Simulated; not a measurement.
# TiB2, r2SCAN +U: a self-consistent calculation at fixed positions

Program: an electronic-structure code (development build), plane waves with its own PAW datasets. The cell is a slab in vacuum. It was generated, and needn't be a real material.

## Input

Lengths are in Å, energies in eV and positions fractional. Keys for the starting density, mixing and convergence are left out.

```yaml
crystal:
  lattice:
    - [3.042443, 0.0, 0.0]
    - [1.512566, -4.187784, 0.0]
    - [0.0, 0.0, 10.827107]
  atoms:
    - { symbol: Ti, position: [0.156467, 0.173531, 0.082452], spin: 1.0 }
    - { symbol: B, position: [0.454459, 0.617646, 0.096085] }
    - { symbol: B, position: [0.881869, 0.76718, 0.128702] }
kpoints:
  mp_grid: { grid: [6, 4, 1], shift: [0.5, 0.0, 0.0] }
magnetization:
  spin_polarized: true
scf:
  occupations: { method: fermi_dirac }
hamiltonian:
  pseudopotentials: { kind: paw }
  xc: r2scan
  hubbard:
    projectors: all-electron-ortho-atomic
    sites: [{ species: Ti, l: d, u_eff: 3.88 }]
basis:
  ecutwfc: 500
```

## Result

- Free energy: -2813.5649 eV per cell, -937.8550 eV per atom (its zero depends on the PAW datasets)
- Energy extrapolated to zero smearing: -2813.5490 eV per cell
- Valence electrons: 18
- k-points at the start of the run: 12
- Spin: collinear
- Total spin moment of the cell: about 1.4 μB

Electrons near each atom are the smooth valence density's integral over a sphere (radii in Å: Ti 1.40, B 1.15). The spheres may overlap, only waves up to 11 Å⁻¹ are summed, and the values aren't ionic charges. The spin moments are the program's own, from other spheres that don't overlap.

| Atom | Electrons | Spin moment, μB |
|---|---|---|
| Ti 1 | 10.76 | 1.05 |
| B 2 | 3.10 | -0.04 |
| B 3 | 3.07 | -0.04 |

Eigenvalues of the Hubbard occupation matrices (spin up; spin down):

- Ti 1 3d: 0.04 0.08 0.40 0.49 0.94; 0.03 0.05 0.07 0.10 0.23

Long-wave Fourier components of the smooth valence density, as its integral over the cell times exp(-iG·r), in electrons:

| h k l | d, Å | Re | Im |
|---|---|---|---|
| 0 0 1 | 10.827 | 14.2 | -9.35 |
| 0 0 2 | 5.414 | 5.80 | -13.2 |
| 0 1 0 | 4.188 | 2.77 | -4.39 |
| 0 1 1 | 3.906 | 0.73 | -5.47 |
| 0 1 -1 | 3.906 | 4.05 | -2.84 |
| 0 0 3 | 3.609 | -1.67 | -11.3 |
| 0 1 2 | 3.312 | -1.99 | -5.36 |
| 0 1 -2 | 3.312 | 4.76 | -0.96 |
| 1 0 0 | 2.861 | 3.44 | -5.17 |
| 1 1 0 | 2.858 | -2.85 | -5.50 |
| 1 0 1 | 2.767 | 0.48 | -6.36 |
| 1 0 -1 | 2.767 | 5.17 | -2.70 |
| 1 1 1 | 2.763 | -4.95 | -3.38 |
| 1 1 -1 | 2.763 | 0.14 | -6.19 |

This state isn't known to be the ground state.
